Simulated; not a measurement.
# Zn2Pb2V2, PBEsol with spin-orbit coupling: a self-consistent calculation at fixed positions

Program: an electronic-structure code (development build), plane waves with its own PAW datasets. The cell is a known structure type with other elements put in, then strained and with its atoms displaced. It was generated, and needn't be a real material.

## Input

Lengths are in Å, energies in eV and positions fractional. Keys for the starting density, mixing and convergence are left out.

```yaml
crystal:
  lattice:
    - [4.229191, -0.124419, 0.097537]
    - [-2.222345, 3.753427, 0.003155]
    - [0.197513, 0.12141, 8.589214]
  atoms:
    - { symbol: Zn, position: [0.340349, 0.642816, 0.758716] }
    - { symbol: Zn, position: [0.665517, 0.363528, 0.237291] }
    - { symbol: Pb, position: [0.335165, 0.671112, 0.264232] }
    - { symbol: Pb, position: [0.738305, 0.356422, 0.752773] }
    - { symbol: V, position: [0.053091, 0.00139, 0.980407] }
    - { symbol: V, position: [0.978316, 0.93603, 0.498013] }
kpoints:
  mp_grid: { grid: [5, 5, 2], shift: [0.5, 0.0, 0.0] }
magnetization:
  noncollinear: true
  spin_orbit: true
scf:
  occupations: { method: fermi_dirac }
hamiltonian:
  pseudopotentials: { kind: paw_fr }
  xc: pbesol
basis:
  ecutwfc: 420
```

## Result

- Free energy: -35910.3369 eV per cell, -5985.0562 eV per atom (its zero depends on the PAW datasets)
- Energy extrapolated to zero smearing: -35910.1567 eV per cell
- Valence electrons: 78
- k-points at the start of the run: 26
- Spin: spinor wavefunctions, with every site's spin moment under 0.01 μB

Electrons near each atom are the smooth valence density's integral over a sphere (radii in Å: Zn 1.40, Pb 1.40, V 1.40). The spheres may overlap, only waves up to 11 Å⁻¹ are summed, and the values aren't ionic charges.

| Atom | Electrons |
|---|---|
| Zn 1 | 11.74 |
| Zn 2 | 11.54 |
| Pb 3 | 12.33 |
| Pb 4 | 12.46 |
| V 5 | 11.59 |
| V 6 | 11.59 |

Long-wave Fourier components of the smooth valence density, as its integral over the cell times exp(-iG·r), in electrons:

| h k l | d, Å | Re | Im |
|---|---|---|---|
| 0 0 1 | 8.579 | 0.52 | 1.41 |
| 0 0 2 | 4.290 | -19.5 | 4.41 |
| 1 -1 0 | 3.760 | 0.59 | -3.91 |
| 0 1 0 | 3.685 | -3.83 | 4.73 |
| 1 0 0 | 3.572 | 3.09 | -0.39 |
| 1 -1 1 | 3.478 | -3.96 | -2.49 |
| 0 1 1 | 3.424 | 0.51 | -4.56 |
| 1 -1 -1 | 3.411 | 3.37 | -0.45 |
| 1 0 1 | 3.363 | -0.65 | 1.12 |
| 0 1 -1 | 3.349 | -0.10 | -4.57 |
| 1 0 -1 | 3.235 | -1.04 | -7.26 |
| 1 -1 2 | 2.866 | 26.8 | -4.48 |
| 0 0 3 | 2.860 | -2.31 | 2.26 |
| 0 1 2 | 2.838 | 30.3 | 3.95 |

A later search on this cell and these settings reached a state 221 meV per atom lower, so the state above isn't the ground state.
